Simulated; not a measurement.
# Ni4Ti3Sb4, PBE: a self-consistent calculation at fixed positions

Program: an electronic-structure code (development build), plane waves with its own PAW datasets. The cell is a crystal's, with a point defect. It was generated, and needn't be a real material.

## Input

Lengths are in Å, energies in eV and positions fractional. Keys for the starting density, mixing and convergence are left out.

```yaml
crystal:
  lattice:
    - [-2.898476, 5.899639, 2.846917]
    - [2.977992, -2.996007, 5.865725]
    - [2.960918, 2.980619, 0.000843]
  atoms:
    - { symbol: Ni, position: [0.001262, 0.99652, 0.993512] }
    - { symbol: Ni, position: [0.991602, 0.503126, 0.515621] }
    - { symbol: Ni, position: [0.508262, 0.74183, 0.753551] }
    - { symbol: Ni, position: [0.500125, 0.24486, 0.253954] }
    - { symbol: Ti, position: [0.109774, 0.183082, 0.453881] }
    - { symbol: Ti, position: [0.597648, 0.932394, 0.201408] }
    - { symbol: Ti, position: [0.635233, 0.460779, 0.679524] }
    - { symbol: Sb, position: [0.354682, 0.562543, 0.353303] }
    - { symbol: Sb, position: [0.362108, 0.081668, 0.830029] }
    - { symbol: Sb, position: [0.882802, 0.331062, 0.103844] }
    - { symbol: Sb, position: [0.875722, 0.822969, 0.555399] }
kpoints:
  mp_grid: { grid: [3, 3, 5], shift: [0.5, 0.5, 0.0] }
magnetization:
  spin_polarized: false
scf:
  occupations: { method: fermi_dirac }
  lower_state_search: "off"
hamiltonian:
  pseudopotentials: { kind: paw }
  xc: pbe
basis:
  ecutwfc: 420
```

## Result

- Free energy: -56800.9099 eV per cell, -5163.7191 eV per atom (its zero depends on the PAW datasets)
- Energy extrapolated to zero smearing: -56800.8768 eV per cell
- Valence electrons: 168
- k-points at the start of the run: 23
- Spin: not polarised

Electrons near each atom are the smooth valence density's integral over a sphere (radii in Å: Ni 1.38, Ti 1.40, Sb 1.40). The spheres may overlap, only waves up to 11 Å⁻¹ are summed, and the values aren't ionic charges.

| Atom | Electrons |
|---|---|
| Ni 1 | 18.05 |
| Ni 2 | 18.09 |
| Ni 3 | 18.04 |
| Ni 4 | 18.08 |
| Ti 5 | 11.02 |
| Ti 6 | 10.92 |
| Ti 7 | 11.02 |
| Sb 8 | 13.36 |
| Sb 9 | 13.40 |
| Sb 10 | 13.36 |
| Sb 11 | 13.43 |

Long-wave Fourier components of the smooth valence density, as its integral over the cell times exp(-iG·r), in electrons:

| h k l | d, Å | Re | Im |
|---|---|---|---|
| 0 1 0 | 7.092 | 2.09 | -8.38 |
| 1 0 0 | 6.706 | -4.90 | 6.62 |
| 1 -1 0 | 5.424 | 10.5 | 2.13 |
| 1 1 0 | 4.461 | -6.28 | -11.3 |
| 1 0 1 | 4.016 | -7.69 | 1.62 |
| 0 0 1 | 4.003 | -12.5 | -2.83 |
| 1 -1 1 | 3.588 | 5.06 | 9.80 |
| 0 1 1 | 3.572 | 5.99 | -8.13 |
| 0 2 0 | 3.546 | 8.16 | 2.31 |
| 1 -2 0 | 3.420 | 61.9 | -17.3 |
| 1 1 1 | 3.408 | 50.9 | -14.6 |
| 0 1 -1 | 3.406 | 59.9 | -12.2 |
| 2 0 0 | 3.353 | 57.4 | 14.9 |
| 2 -1 0 | 3.287 | 7.80 | -4.27 |

This state isn't known to be the ground state.
